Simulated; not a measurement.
# Li2Br4Ru2, PBE: a self-consistent calculation at fixed positions

Program: an electronic-structure code (development build), plane waves with its own PAW datasets. The cell is a known structure type with other elements put in, at an estimated volume. It was generated, and needn't be a real material.

## Input

Lengths are in Å, energies in eV and positions fractional. Keys for the starting density, mixing and convergence are left out.

```yaml
crystal:
  lattice:
    - [0.0, 4.009426, 0.0]
    - [6.945752, -2.004713, 0.0]
    - [0.0, 0.0, -7.032115]
  atoms:
    - { symbol: Li, position: [0.1029, 0.2058, 0.25] }
    - { symbol: Li, position: [0.8971, 0.7942, 0.75] }
    - { symbol: Br, position: [0.0, 0.0, 0.0] }
    - { symbol: Br, position: [0.0, 0.0, 0.5] }
    - { symbol: Br, position: [0.3038, 0.6076, 0.75] }
    - { symbol: Br, position: [0.6962, 0.3924, 0.25] }
    - { symbol: Ru, position: [0.6271, 0.2542, 0.75] }
    - { symbol: Ru, position: [0.3729, 0.7458, 0.25] }
kpoints:
  mp_grid: { grid: [5, 3, 3], shift: [0.5, 0.0, 0.5] }
magnetization:
  spin_polarized: false
scf:
  occupations: { method: fermi_dirac }
  lower_state_search: "off"
hamiltonian:
  pseudopotentials: { kind: paw }
  xc: pbe
basis:
  ecutwfc: 420
```

## Result

- Free energy: -23296.3351 eV per cell, -2912.0419 eV per atom (its zero depends on the PAW datasets)
- Energy extrapolated to zero smearing: -23296.0123 eV per cell
- Valence electrons: 66
- k-points at the start of the run: 16
- Spin: not polarised

Electrons near each atom are the smooth valence density's integral over a sphere (radii in Å: Li 1.40, Br 1.40, Ru 1.40). The spheres may overlap, only waves up to 11 Å⁻¹ are summed, and the values aren't ionic charges.

| Atom | Electrons |
|---|---|
| Li 1 | 3.29 |
| Li 2 | 3.29 |
| Br 3 | 6.07 |
| Br 4 | 6.07 |
| Br 5 | 6.05 |
| Br 6 | 6.05 |
| Ru 7 | 14.45 |
| Ru 8 | 14.45 |

Long-wave Fourier components of the smooth valence density, as its integral over the cell times exp(-iG·r), in electrons:

| h k l | d, Å | Re | Im |
|---|---|---|---|
| 0 1 0 | 6.946 | 3.25 | 0.00 |
| 0 1 1 | 4.942 | 15.1 | 0.00 |
| 0 1 -1 | 4.942 | -15.1 | 0.00 |
| 1 0 0 | 3.852 | -7.37 | 0.00 |
| 1 -1 0 | 3.852 | -7.37 | 0.00 |
| 0 0 2 | 3.516 | -25.8 | 0.00 |
| 0 2 0 | 3.473 | -16.2 | 0.00 |
| 1 0 1 | 3.378 | -11.0 | 0.00 |
| 1 0 -1 | 3.378 | 11.0 | 0.00 |
| 1 -1 1 | 3.378 | 11.0 | 0.00 |
| 1 -1 -1 | 3.378 | -11.0 | 0.00 |
| 0 1 2 | 3.137 | 10.4 | 0.00 |
| 0 1 -2 | 3.137 | 10.4 | 0.00 |
| 0 2 1 | 3.114 | 2.96 | 0.00 |

This state isn't known to be the ground state.
